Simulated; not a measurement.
# Tl2, PBE with spin-orbit coupling: a self-consistent calculation at fixed positions

Program: an electronic-structure code (development build), plane waves with its own PAW datasets. The cell matches entry 9008519 of the Crystallography Open Database, at 0.980 times its volume per atom.

## Input

Lengths are in Å, energies in eV and positions fractional. Keys for the starting density, mixing and convergence are left out.

```yaml
crystal:
  lattice:
    - [3.43248816, 0.0, 0.0]
    - [-1.71624408, 2.97261817, 0.0]
    - [0.0, 0.0, 5.48741235]
  atoms:
    - { symbol: Tl, position: [0.33333, 0.66667, 0.25] }
    - { symbol: Tl, position: [0.66666, 0.33333, 0.75] }
kpoints:
  mp_grid: { grid: [6, 6, 4], shift: [0.0, 0.0, 0.5] }
magnetization:
  noncollinear: true
  spin_orbit: true
scf:
  occupations: { method: fermi_dirac, width: 0.0223 }
hamiltonian:
  pseudopotentials: { kind: paw_fr }
  xc: pbe
basis:
  ecutwfc: 420
```

## Result

- Free energy: -22959.9081 eV per cell, -11479.9540 eV per atom (its zero depends on the PAW datasets)
- Energy extrapolated to zero smearing: -22959.9067 eV per cell
- Valence electrons: 26
- k-points at the start of the run: 14
- Spin: spinor wavefunctions, with every site's spin moment under 0.01 μB

Electrons near each atom are the smooth valence density's integral over a sphere (radii in Å: Tl 1.40). The spheres may overlap, only waves up to 11 Å⁻¹ are summed, and the values aren't ionic charges.

| Atom | Electrons |
|---|---|
| Tl 1 | 11.27 |
| Tl 2 | 11.27 |

Long-wave Fourier components of the smooth valence density, as its integral over the cell times exp(-iG·r), in electrons:

| h k l | d, Å | Re | Im |
|---|---|---|---|
| 0 1 0 | 2.973 | -6.83 | 0.00 |
| 1 0 0 | 2.973 | -6.83 | 0.00 |
| 1 -1 0 | 2.973 | -6.83 | 0.00 |
| 0 0 2 | 2.744 | -12.4 | 0.00 |
| 0 1 1 | 2.614 | 10.1 | 0.00 |
| 0 1 -1 | 2.614 | -10.1 | 0.00 |
| 1 0 1 | 2.614 | -10.1 | 0.00 |
| 1 0 -1 | 2.614 | 10.1 | 0.00 |
| 1 -1 1 | 2.614 | 10.1 | 0.00 |
| 1 -1 -1 | 2.614 | -10.1 | 0.00 |
| 0 1 2 | 2.016 | 3.86 | 0.00 |
| 0 1 -2 | 2.016 | 3.86 | 0.00 |
| 1 0 2 | 2.016 | 3.86 | 0.00 |
| 1 0 -2 | 2.016 | 3.86 | 0.00 |

This state isn't known to be the ground state.
